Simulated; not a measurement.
# Rh2F6, PBEsol +U: a self-consistent calculation at fixed positions

Program: an electronic-structure code (development build), plane waves with its own PAW datasets. The cell is a known structure type with other elements put in, at an estimated volume. It was generated, and needn't be a real material.

## Input

Lengths are in Å, energies in eV and positions fractional. Keys for the starting density, mixing and convergence are left out.

```yaml
crystal:
  lattice:
    - [3.94346589, 0.0, 0.0]
    - [0.0, 3.94346589, 0.0]
    - [0.0, 0.0, 7.88693178]
  atoms:
    - { symbol: Rh, position: [0.0, 0.0, 0.0], spin: 4.0 }
    - { symbol: Rh, position: [0.0, 0.0, 0.5], spin: 4.0 }
    - { symbol: F, position: [0.5, 0.0, 0.0] }
    - { symbol: F, position: [0.5, 0.0, 0.5] }
    - { symbol: F, position: [0.0, 0.5, 0.0] }
    - { symbol: F, position: [0.0, 0.5, 0.5] }
    - { symbol: F, position: [0.0, 0.0, 0.25] }
    - { symbol: F, position: [0.0, 0.0, 0.75] }
kpoints:
  mp_grid: { grid: [5, 5, 3], shift: [0.0, 0.0, 0.5] }
magnetization:
  spin_polarized: true
scf:
  occupations: { method: fermi_dirac }
hamiltonian:
  pseudopotentials: { kind: paw }
  xc: pbesol
  hubbard:
    projectors: all-electron-ortho-atomic
    sites: [{ species: Rh, l: d, u_eff: 3.98 }]
basis:
  ecutwfc: 420
```

## Result

- Free energy: -17469.8720 eV per cell, -2183.7340 eV per atom (its zero depends on the PAW datasets)
- Energy extrapolated to zero smearing: -17469.8664 eV per cell
- Valence electrons: 76
- k-points at the start of the run: 12
- Spin: collinear, with every site's spin moment under 0.01 μB

Electrons near each atom are the smooth valence density's integral over a sphere (radii in Å: Rh 1.40, F 0.96). The spheres may overlap, only waves up to 11 Å⁻¹ are summed, and the values aren't ionic charges.

| Atom | Electrons |
|---|---|
| Rh 1 | 16.50 |
| Rh 2 | 16.50 |
| F 3 | 6.73 |
| F 4 | 6.73 |
| F 5 | 6.73 |
| F 6 | 6.73 |
| F 7 | 6.73 |
| F 8 | 6.73 |

Long-wave Fourier components of the smooth valence density, as the integral over the cell of the density times exp(-iG·r), in electrons:

| h k l | d, Å | Re | Im |
|---|---|---|---|
| 0 0 2 | 3.943 | 36.9 | 0.00 |
| 0 1 0 | 3.943 | 36.9 | 0.00 |
| 1 0 0 | 3.943 | 36.9 | 0.00 |
| 0 1 2 | 2.788 | 9.15 | 0.00 |
| 0 1 -2 | 2.788 | 9.15 | 0.00 |
| 1 0 2 | 2.788 | 9.15 | 0.00 |
| 1 0 -2 | 2.788 | 9.15 | 0.00 |
| 1 1 0 | 2.788 | 9.15 | 0.00 |
| 1 -1 0 | 2.788 | 9.15 | 0.00 |
| 1 1 2 | 2.277 | -10.9 | 0.00 |
| 1 1 -2 | 2.277 | -10.9 | 0.00 |
| 1 -1 2 | 2.277 | -10.9 | 0.00 |
| 1 -1 -2 | 2.277 | -10.9 | 0.00 |
| 0 0 4 | 1.972 | 36.4 | 0.00 |

This state isn't known to be the ground state.
